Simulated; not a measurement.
# C4Zn4Cd2, r2SCAN: a self-consistent calculation at fixed positions

Program: an electronic-structure code (development build), plane waves with its own PAW datasets. The cell is a known structure type with other elements put in, at an estimated volume. It was generated, and needn't be a real material.

## Input

Lengths are in Å, energies in eV and positions fractional. Keys for the starting density, mixing and convergence are left out.

```yaml
crystal:
  lattice:
    - [5.748425, 0.0, 0.0]
    - [0.0, 5.748425, 0.0]
    - [0.0, 0.0, 3.852464]
  atoms:
    - { symbol: C, position: [0.1626, 0.6626, 0.5] }
    - { symbol: C, position: [0.3374, 0.1626, 0.5] }
    - { symbol: C, position: [0.8374, 0.3374, 0.5] }
    - { symbol: C, position: [0.6626, 0.8374, 0.5] }
    - { symbol: Zn, position: [0.3622, 0.8622, 0.5] }
    - { symbol: Zn, position: [0.1378, 0.3622, 0.5] }
    - { symbol: Zn, position: [0.6378, 0.1378, 0.5] }
    - { symbol: Zn, position: [0.8622, 0.6378, 0.5] }
    - { symbol: Cd, position: [0.0, 0.0, 0.0] }
    - { symbol: Cd, position: [0.5, 0.5, 0.0] }
kpoints:
  mp_grid: { grid: [3, 3, 5], shift: [0.5, 0.5, 0.0] }
magnetization:
  spin_polarized: false
scf:
  occupations: { method: methfessel_paxton, width: 0.0736 }
  lower_state_search: "off"
hamiltonian:
  pseudopotentials: { kind: paw }
  xc: r2scan
basis:
  ecutwfc: 500
```

## Result

- Free energy: -30822.8806 eV per cell, -3082.2881 eV per atom (its zero depends on the PAW datasets)
- Energy extrapolated to zero smearing: -30822.8801 eV per cell
- Valence electrons: 104
- k-points at the start of the run: 9
- Spin: not polarised

Electrons near each atom are the smooth valence density's integral over a sphere (radii in Å: C 1.06, Zn 1.40, Cd 1.40). The spheres may overlap, only waves up to 11 Å⁻¹ are summed, and the values aren't ionic charges.

| Atom | Electrons |
|---|---|
| C 1 | 4.38 |
| C 2 | 4.38 |
| C 3 | 4.38 |
| C 4 | 4.38 |
| Zn 5 | 13.50 |
| Zn 6 | 13.50 |
| Zn 7 | 13.50 |
| Zn 8 | 13.50 |
| Cd 9 | 18.55 |
| Cd 10 | 18.55 |

Long-wave Fourier components of the smooth valence density, as its integral over the cell times exp(-iG·r), in electrons:

| h k l | d, Å | Re | Im |
|---|---|---|---|
| 1 1 0 | 4.065 | 12.0 | 0.00 |
| 1 -1 0 | 4.065 | 12.0 | 0.00 |
| 0 0 1 | 3.853 | -18.9 | 0.00 |
| 0 2 0 | 2.874 | 16.4 | 0.00 |
| 2 0 0 | 2.874 | 16.4 | 0.00 |
| 1 1 1 | 2.796 | 41.5 | 0.00 |
| 1 1 -1 | 2.796 | 41.5 | 0.00 |
| 1 -1 1 | 2.796 | 41.5 | 0.00 |
| 1 -1 -1 | 2.796 | 41.5 | 0.00 |
| 1 2 0 | 2.571 | 16.7 | 0.00 |
| 1 -2 0 | 2.571 | -16.7 | 0.00 |
| 2 1 0 | 2.571 | -16.7 | 0.00 |
| 2 -1 0 | 2.571 | 16.7 | 0.00 |
| 0 2 1 | 2.304 | 29.3 | 0.00 |

This state isn't known to be the ground state.
